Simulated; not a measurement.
# Ta2S6, a composed functional: a self-consistent calculation at fixed positions

Program: an electronic-structure code (development build), plane waves with its own PAW datasets. The cell is a known structure type with other elements put in, at an estimated volume, with no exact symmetry. It was generated, and needn't be a real material.

## Input

Lengths are in Å, energies in eV and positions fractional. Keys for the starting density, mixing and convergence are left out.

```yaml
crystal:
  lattice:
    - [1.65085794, 2.83268532, 0.09233676]
    - [-1.71008622, 2.8668812, 0.04421916]
    - [0.25377537, 0.41581281, 17.1780705]
  atoms:
    - { symbol: Ta, position: [0.381071, 0.314688, 0.248187] }
    - { symbol: Ta, position: [0.667494, 0.644527, 0.757068] }
    - { symbol: S, position: [0.945969, 0.019317, 0.161004] }
    - { symbol: S, position: [0.972739, 0.983525, 0.656658] }
    - { symbol: S, position: [0.085601, 0.968609, 0.355326] }
    - { symbol: S, position: [0.990265, 0.968867, 0.836343] }
    - { symbol: S, position: [0.99062, 0.073862, 0.003577] }
    - { symbol: S, position: [0.003686, 0.008562, 0.505378] }
kpoints:
  mp_grid: { grid: [6, 6, 1], shift: [0.5, 0.0, 0.5] }
magnetization:
  spin_polarized: false
scf:
  occupations: { method: fermi_dirac }
  lower_state_search: "off"
hamiltonian:
  pseudopotentials: { kind: paw }
  xc:
    exchange: { pbe: { weight: 1.0, kappa: 1.065, mu: 0.188 } }
    correlation: lyp
basis:
  ecutwfc: 420
```

## Result

- Free energy: -25149.4111 eV per cell, -3143.6764 eV per atom (its zero depends on the PAW datasets)
- Energy extrapolated to zero smearing: -25149.3002 eV per cell
- Valence electrons: 62
- k-points at the start of the run: 18
- Spin: not polarised

Electrons near each atom are the smooth valence density's integral over a sphere (radii in Å: Ta 1.40, S 1.32). The spheres may overlap, only waves up to 11 Å⁻¹ are summed, and the values aren't ionic charges.

| Atom | Electrons |
|---|---|
| Ta 1 | 11.36 |
| Ta 2 | 11.47 |
| S 3 | 5.62 |
| S 4 | 5.37 |
| S 5 | 5.28 |
| S 6 | 5.68 |
| S 7 | 4.81 |
| S 8 | 4.83 |

Long-wave Fourier components of the smooth valence density, as its integral over the cell times exp(-iG·r), in electrons:

| h k l | d, Å | Re | Im |
|---|---|---|---|
| 0 0 1 | 17.157 | 0.00 | 0.37 |
| 0 0 2 | 8.579 | -20.9 | 0.36 |
| 0 0 3 | 5.719 | -2.13 | -1.03 |
| 0 0 4 | 4.289 | 14.8 | -1.29 |
| 0 0 5 | 3.432 | 4.38 | 0.18 |
| 0 1 0 | 2.921 | 7.78 | -1.04 |
| 0 1 -1 | 2.880 | 10.5 | 0.13 |
| 0 1 1 | 2.879 | -11.8 | -2.28 |
| 1 0 0 | 2.866 | 5.94 | 1.44 |
| 0 0 6 | 2.860 | 1.45 | -0.31 |
| 1 0 1 | 2.850 | -10.5 | 3.38 |
| 1 1 0 | 2.847 | 8.98 | 0.04 |
| 1 1 1 | 2.831 | 9.73 | -0.28 |
| 1 0 -1 | 2.804 | 9.75 | -0.59 |

This state isn't known to be the ground state.
